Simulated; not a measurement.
# Fe4P2O10, PBE +U: a self-consistent calculation at fixed positions

Program: an electronic-structure code (development build), plane waves with its own PAW datasets. The cell matches entry 1545074 of the Crystallography Open Database, at 1.022 times its volume per atom.

## Input

Lengths are in Å, energies in eV and positions fractional. Keys for the starting density, mixing and convergence are left out.

```yaml
crystal:
  lattice:
    - [-2.68721201, 2.68721201, 6.27335083]
    - [2.68721201, -2.68721201, 6.27335083]
    - [2.68721201, 2.68721201, -6.27335083]
  atoms:
    - { symbol: Fe, position: [0.5, 0.5, 0.0] }
    - { symbol: Fe, position: [0.5, 0.0, 0.0] }
    - { symbol: Fe, position: [0.0, 0.5, 0.5] }
    - { symbol: Fe, position: [0.5, 0.5, 0.5] }
    - { symbol: P, position: [0.875, 0.125, 0.75] }
    - { symbol: P, position: [0.125, 0.875, 0.25] }
    - { symbol: O, position: [0.3025, 0.8075, 0.495] }
    - { symbol: O, position: [0.8075, 0.8125, 0.505] }
    - { symbol: O, position: [0.8125, 0.8075, 0.005] }
    - { symbol: O, position: [0.8075, 0.3025, 0.995] }
    - { symbol: O, position: [0.6975, 0.1925, 0.505] }
    - { symbol: O, position: [0.1925, 0.6975, 0.005] }
    - { symbol: O, position: [0.1875, 0.1925, 0.995] }
    - { symbol: O, position: [0.1925, 0.1875, 0.495] }
    - { symbol: O, position: [0.625, 0.375, 0.25] }
    - { symbol: O, position: [0.375, 0.625, 0.75] }
kpoints:
  mp_grid: { grid: [4, 4, 5], shift: [0.5, 0.5, 0.5] }
magnetization:
  spin_polarized: true
scf:
  occupations: { method: cold, width: 0.0221 }
hamiltonian:
  pseudopotentials: { kind: paw }
  xc: pbe
  hubbard:
    projectors: all-electron-ortho-atomic
    sites: [{ species: Fe, l: d, u_eff: 3.18 }]
basis:
  ecutwfc: 420
```

## Result

- Free energy: -25104.4465 eV per cell, -1569.0279 eV per atom (its zero depends on the PAW datasets)
- Energy extrapolated to zero smearing: -25104.4466 eV per cell
- Valence electrons: 134
- k-points at the start of the run: 40 (the crystal's symmetry wasn't imposed)
- Spin: collinear
- Total spin moment of the cell: about 0.0 μB

Electrons near each atom are the smooth valence density's integral over a sphere (radii in Å: Fe 1.40, P 1.39, O 0.95). The spheres may overlap, only waves up to 11 Å⁻¹ are summed, and the values aren't ionic charges. The spin moments are the program's own, from other spheres that don't overlap.

| Atom | Electrons | Spin moment, μB |
|---|---|---|
| Fe 1 | 15.62 | -3.70 |
| Fe 2 | 15.63 | 3.70 |
| Fe 3 | 15.63 | -3.70 |
| Fe 4 | 15.62 | 3.70 |
| P 5 | 9.16 | 0.00 |
| P 6 | 9.16 | 0.00 |
| O 7 | 5.92 | 0.07 |
| O 8 | 5.92 | -0.07 |
| O 9 | 5.92 | 0.07 |
| O 10 | 5.92 | -0.07 |
| O 11 | 5.92 | 0.07 |
| O 12 | 5.92 | -0.07 |
| O 13 | 5.92 | 0.07 |
| O 14 | 5.92 | -0.07 |
| O 15 | 5.70 | 0.00 |
| O 16 | 5.70 | 0.00 |

Long-wave Fourier components of the smooth valence density, as its integral over the cell times exp(-iG·r), in electrons:

| h k l | d, Å | Re | Im |
|---|---|---|---|
| 0 1 0 | 4.940 | -22.3 | 0.00 |
| 0 1 -1 | 4.940 | 22.3 | 0.00 |
| 1 0 0 | 4.940 | -22.3 | 0.00 |
| 1 0 -1 | 4.940 | -22.3 | 0.00 |
| 1 2 -2 | 3.301 | -35.8 | 0.00 |
| 1 2 -1 | 3.301 | -35.8 | 0.00 |
| 2 1 -2 | 3.301 | -35.8 | 0.00 |
| 2 1 -1 | 3.301 | 35.8 | 0.00 |
| 0 2 -1 | 3.250 | -13.8 | 0.00 |
| 1 1 0 | 3.250 | 13.8 | 0.00 |
| 1 1 -2 | 3.250 | -13.8 | 0.00 |
| 2 0 -1 | 3.250 | 13.8 | 0.00 |
| 2 2 -2 | 3.137 | 37.9 | 0.00 |
| 1 -1 1 | 2.687 | -10.8 | 0.00 |

This state isn't known to be the ground state.
